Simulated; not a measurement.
# Ru5La2B3Si, r2SCAN: a self-consistent calculation at fixed positions

Program: an electronic-structure code (development build), plane waves with its own PAW datasets. The cell is a crystal's, with a point defect. It was generated, and needn't be a real material.

## Input

Lengths are in Å, energies in eV and positions fractional. Keys for the starting density, mixing and convergence are left out.

```yaml
crystal:
  lattice:
    - [-0.019488, 5.585664, -0.073095]
    - [4.9724, -2.810538, -0.024306]
    - [1.24819, 2.864825, -6.118301]
  atoms:
    - { symbol: Ru, position: [0.448912, 0.298763, 0.864239] }
    - { symbol: Ru, position: [0.043148, 0.717173, 0.139185] }
    - { symbol: Ru, position: [0.544544, 0.715781, 0.134975] }
    - { symbol: Ru, position: [0.971575, 0.303563, 0.858758] }
    - { symbol: La, position: [0.09343, 0.834755, 0.664286] }
    - { symbol: La, position: [0.918547, 0.167954, 0.343441] }
    - { symbol: B, position: [0.370434, 0.60487, 0.847258] }
    - { symbol: B, position: [0.611399, 0.390223, 0.163319] }
    - { symbol: Si, position: [0.461704, 0.050872, 0.141543] }
    - { symbol: B, position: [0.533484, 0.949373, 0.862354] }
    - { symbol: Ru, position: [0.490244, 0.488448, 0.512467] }
kpoints:
  mp_grid: { grid: [4, 4, 3], shift: [0.5, 0.5, 0.0] }
magnetization:
  spin_polarized: false
scf:
  occupations: { method: fermi_dirac }
  lower_state_search: "off"
hamiltonian:
  pseudopotentials: { kind: paw }
  xc: r2scan
basis:
  ecutwfc: 500
```

## Result

- Free energy: -43091.9289 eV per cell, -3917.4481 eV per atom (its zero depends on the PAW datasets)
- Energy extrapolated to zero smearing: -43091.7616 eV per cell
- Valence electrons: 115
- k-points at the start of the run: 24
- Spin: not polarised

Electrons near each atom are the smooth valence density's integral over a sphere (radii in Å: Ru 1.40, La 1.40, B 1.15, Si 1.40). The spheres may overlap, only waves up to 11 Å⁻¹ are summed, and the values aren't ionic charges.

| Atom | Electrons |
|---|---|
| Ru 1 | 15.50 |
| Ru 2 | 15.57 |
| Ru 3 | 15.52 |
| Ru 4 | 15.59 |
| La 5 | 8.26 |
| La 6 | 8.25 |
| B 7 | 3.34 |
| B 8 | 3.33 |
| Si 9 | 5.27 |
| B 10 | 3.22 |
| Ru 11 | 15.22 |

Long-wave Fourier components of the smooth valence density, as its integral over the cell times exp(-iG·r), in electrons:

| h k l | d, Å | Re | Im |
|---|---|---|---|
| 0 0 1 | 6.064 | 19.8 | 0.93 |
| 0 1 0 | 4.847 | -18.6 | -0.37 |
| 1 0 1 | 4.686 | 10.8 | -0.74 |
| 1 -1 0 | 4.654 | 10.6 | 0.38 |
| 1 -1 1 | 4.388 | -8.28 | 1.59 |
| 1 0 0 | 4.288 | -8.03 | -3.05 |
| 0 1 1 | 4.258 | 25.2 | -1.19 |
| 0 1 -1 | 3.443 | -20.7 | 4.07 |
| 1 0 2 | 3.313 | -15.1 | 2.06 |
| 1 -1 -1 | 3.248 | -13.6 | -0.57 |
| 0 0 2 | 3.032 | -1.91 | -1.15 |
| 1 -1 2 | 2.987 | -1.06 | -0.63 |
| 1 0 -1 | 2.916 | -2.11 | 0.29 |
| 0 1 2 | 2.862 | 29.7 | -0.92 |

This state isn't known to be the ground state.
